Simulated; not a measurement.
# Au4Pb2, r2SCAN: a self-consistent calculation at fixed positions

Program: an electronic-structure code (development build), plane waves with its own PAW datasets. The cell is a known structure type with other elements put in, then strained and with its atoms displaced. It was generated, and needn't be a real material.

## Input

Lengths are in Å, energies in eV and positions fractional. Keys for the starting density, mixing and convergence are left out.

```yaml
crystal:
  lattice:
    - [0.087573, 4.395876, -0.011156]
    - [4.593439, 0.087573, -0.040323]
    - [2.411654, 2.261409, -7.92946]
  atoms:
    - { symbol: Au, position: [0.514939, 0.021464, 0.990334] }
    - { symbol: Au, position: [0.985737, 0.519054, 0.989137] }
    - { symbol: Au, position: [0.308341, 0.306595, 0.348909] }
    - { symbol: Au, position: [0.672152, 0.673338, 0.653455] }
    - { symbol: Pb, position: [0.113233, 0.14804, 0.71865] }
    - { symbol: Pb, position: [0.882351, 0.867523, 0.280336] }
kpoints:
  mp_grid: { grid: [4, 4, 3], shift: [0.5, 0.0, 0.0] }
magnetization:
  spin_polarized: false
scf:
  occupations: { method: fermi_dirac }
  lower_state_search: "off"
hamiltonian:
  pseudopotentials: { kind: paw }
  xc: r2scan
basis:
  ecutwfc: 500
```

## Result

- Free energy: -76494.3527 eV per cell, -12749.0588 eV per atom (its zero depends on the PAW datasets)
- Energy extrapolated to zero smearing: -76494.3121 eV per cell
- Valence electrons: 104
- k-points at the start of the run: 24
- Spin: not polarised

Electrons near each atom are the smooth valence density's integral over a sphere (radii in Å: Au 1.40, Pb 1.40). The spheres may overlap, only waves up to 11 Å⁻¹ are summed, and the values aren't ionic charges.

| Atom | Electrons |
|---|---|
| Au 1 | 17.71 |
| Au 2 | 17.68 |
| Au 3 | 17.72 |
| Au 4 | 17.72 |
| Pb 5 | 11.90 |
| Pb 6 | 11.87 |

Long-wave Fourier components of the smooth valence density, as its integral over the cell times exp(-iG·r), in electrons:

| h k l | d, Å | Re | Im |
|---|---|---|---|
| 0 0 1 | 7.903 | 10.0 | 2.41 |
| 0 1 1 | 4.429 | -2.69 | -1.78 |
| 0 1 0 | 4.387 | 0.51 | -1.62 |
| 1 0 1 | 4.238 | -5.15 | 2.18 |
| 1 0 0 | 4.228 | 2.46 | 2.16 |
| 0 0 2 | 3.951 | 1.42 | 3.70 |
| 0 1 2 | 3.491 | 11.3 | 1.54 |
| 0 1 -1 | 3.431 | 10.7 | 2.50 |
| 1 0 2 | 3.382 | 9.70 | 3.44 |
| 1 0 -1 | 3.367 | 12.2 | 3.86 |
| 1 1 1 | 3.237 | 15.7 | 4.04 |
| 1 -1 0 | 3.114 | 15.5 | -2.11 |
| 1 1 2 | 3.013 | -39.9 | -1.09 |
| 1 1 0 | 2.979 | -39.0 | 1.10 |

This state isn't known to be the ground state.
